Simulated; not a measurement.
# Au2Rh2Ca, r2SCAN0: a self-consistent calculation at fixed positions

Program: an electronic-structure code (development build), plane waves with its own PAW datasets. The cell is a known structure type with other elements put in, at an estimated volume. It was generated, and needn't be a real material.

## Input

Lengths are in Å, energies in eV and positions fractional. Keys for the starting density, mixing and convergence are left out.

```yaml
crystal:
  lattice:
    - [2.02527999, 3.5078861, 0.0]
    - [-2.02527999, 3.5078861, 0.0]
    - [0.0, 0.0, 6.85726145]
  atoms:
    - { symbol: Au, position: [0.3333, 0.3334, 0.6318] }
    - { symbol: Au, position: [0.6667, 0.6666, 0.3682] }
    - { symbol: Rh, position: [0.3333, 0.3334, 0.2606] }
    - { symbol: Rh, position: [0.6667, 0.6666, 0.7394] }
    - { symbol: Ca, position: [0.0, 0.0, 0.0] }
kpoints:
  mp_grid: { grid: [3, 3, 2], shift: [0, 0, 0] }
magnetization:
  spin_polarized: false
scf:
  occupations: { method: gaussian, width: 0.1782 }
hamiltonian:
  pseudopotentials: { kind: paw }
  xc: r2scan0
basis:
  ecutwfc: 500
```

## Result

The hybrid ran on the mesh above. Its free energy and density were then corrected to a 5×5×3 mesh, by adding the change that an r2SCAN run showed between the two meshes.

- Free energy: -40966.9461 eV per cell, -8193.3892 eV per atom (its zero depends on the PAW datasets)
- Valence electrons: 82
- k-points at the start of the run: 8
- Spin: not polarised

Electrons near each atom are the smooth valence density's integral over a sphere (radii in Å: Au 1.40, Rh 1.40, Ca 1.40). The spheres may overlap, only waves up to 11 Å⁻¹ are summed, and the values aren't ionic charges.

| Atom | Electrons |
|---|---|
| Au 1 | 18.20 |
| Au 2 | 18.20 |
| Rh 3 | 16.61 |
| Rh 4 | 16.61 |
| Ca 5 | 8.46 |

Long-wave Fourier components of the smooth valence density, as its integral over the cell times exp(-iG·r), in electrons:

| h k l | d, Å | Re | Im |
|---|---|---|---|
| 0 0 1 | 6.857 | -16.7 | 0.00 |
| 0 1 0 | 3.508 | -19.1 | 0.00 |
| 1 0 0 | 3.508 | -19.0 | 0.00 |
| 1 1 0 | 3.508 | -19.0 | 0.00 |
| 0 0 2 | 3.429 | -19.7 | 0.00 |
| 0 1 1 | 3.123 | 10.9 | 0.00 |
| 0 1 -1 | 3.123 | 18.4 | 0.00 |
| 1 0 1 | 3.123 | 10.9 | 0.00 |
| 1 0 -1 | 3.123 | 18.4 | 0.00 |
| 1 1 1 | 3.123 | 18.4 | 0.00 |
| 1 1 -1 | 3.123 | 10.9 | 0.00 |
| 0 1 2 | 2.452 | -0.10 | 0.00 |
| 0 1 -2 | 2.452 | 28.5 | 0.00 |
| 1 0 2 | 2.452 | -0.11 | 0.00 |

This state isn't known to be the ground state.
